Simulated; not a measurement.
# Hg2Gd2Cs2Se6, PBE: a self-consistent calculation at fixed positions

Program: an electronic-structure code (development build), plane waves with its own PAW datasets. The cell is a slab in vacuum. It was generated, and needn't be a real material.

## Input

Lengths are in Å, energies in eV and positions fractional. Keys for the starting density, mixing and convergence are left out.

```yaml
crystal:
  lattice:
    - [10.903012, 0.0, 0.0]
    - [0.004311, 4.203749, 0.0]
    - [0.0, 0.0, 18.248734]
  atoms:
    - { symbol: Hg, position: [0.745862, 0.842235, 0.308053] }
    - { symbol: Hg, position: [0.255117, 0.826142, 0.229815] }
    - { symbol: Gd, position: [0.000686, 0.31703, 0.26345] }
    - { symbol: Gd, position: [0.51702, 0.349141, 0.279701] }
    - { symbol: Cs, position: [0.751253, 0.809137, 0.06702] }
    - { symbol: Cs, position: [0.24638, 0.2982, 0.03754] }
    - { symbol: Se, position: [0.949937, 0.824692, 0.371087] }
    - { symbol: Se, position: [0.45478, 0.812105, 0.164195] }
    - { symbol: Se, position: [0.040926, 0.844153, 0.159937] }
    - { symbol: Se, position: [0.542805, 0.795482, 0.368791] }
    - { symbol: Se, position: [0.75933, 0.266278, 0.213437] }
    - { symbol: Se, position: [0.24787, 0.310887, 0.321711] }
kpoints:
  mp_grid: { grid: [2, 4, 1], shift: [0.0, 0.5, 0.0] }
magnetization:
  spin_polarized: false
scf:
  occupations: { method: fermi_dirac }
  lower_state_search: "off"
hamiltonian:
  pseudopotentials: { kind: paw }
  xc: pbe
basis:
  ecutwfc: 420
```

## Result

- Free energy: -90444.4953 eV per cell, -7537.0413 eV per atom (its zero depends on the PAW datasets)
- Energy extrapolated to zero smearing: -90443.6380 eV per cell
- Valence electrons: 190
- k-points at the start of the run: 4
- Spin: not polarised

Electrons near each atom are the smooth valence density's integral over a sphere (radii in Å: Hg 1.40, Gd 1.40, Cs 1.40, Se 1.40). The spheres may overlap, only waves up to 11 Å⁻¹ are summed, and the values aren't ionic charges.

| Atom | Electrons |
|---|---|
| Hg 1 | 18.79 |
| Hg 2 | 18.70 |
| Gd 3 | 15.85 |
| Gd 4 | 15.93 |
| Cs 5 | 6.69 |
| Cs 6 | 6.67 |
| Se 7 | 15.00 |
| Se 8 | 15.06 |
| Se 9 | 15.07 |
| Se 10 | 15.19 |
| Se 11 | 15.17 |
| Se 12 | 14.99 |

Long-wave Fourier components of the smooth valence density, as its integral over the cell times exp(-iG·r), in electrons:

| h k l | d, Å | Re | Im |
|---|---|---|---|
| 0 0 1 | 18.249 | -1.65 | -158 |
| 1 0 0 | 10.903 | 0.28 | 2.36 |
| 1 0 1 | 9.360 | 4.92 | -10.1 |
| 1 0 -1 | 9.360 | -0.02 | -10.1 |
| 0 0 2 | 9.124 | -91.2 | 15.4 |
| 1 0 2 | 6.997 | -12.3 | -4.25 |
| 1 0 -2 | 6.997 | 12.9 | 4.06 |
| 0 0 3 | 6.083 | 26.0 | 34.6 |
| 2 0 0 | 5.452 | 2.72 | -0.22 |
| 1 0 3 | 5.312 | 0.24 | 10.6 |
| 1 0 -3 | 5.312 | -10.2 | 10.2 |
| 2 0 1 | 5.223 | -11.9 | -2.92 |
| 2 0 -1 | 5.223 | -11.2 | 4.44 |
| 2 0 2 | 4.680 | 3.62 | 4.86 |

This state isn't known to be the ground state.
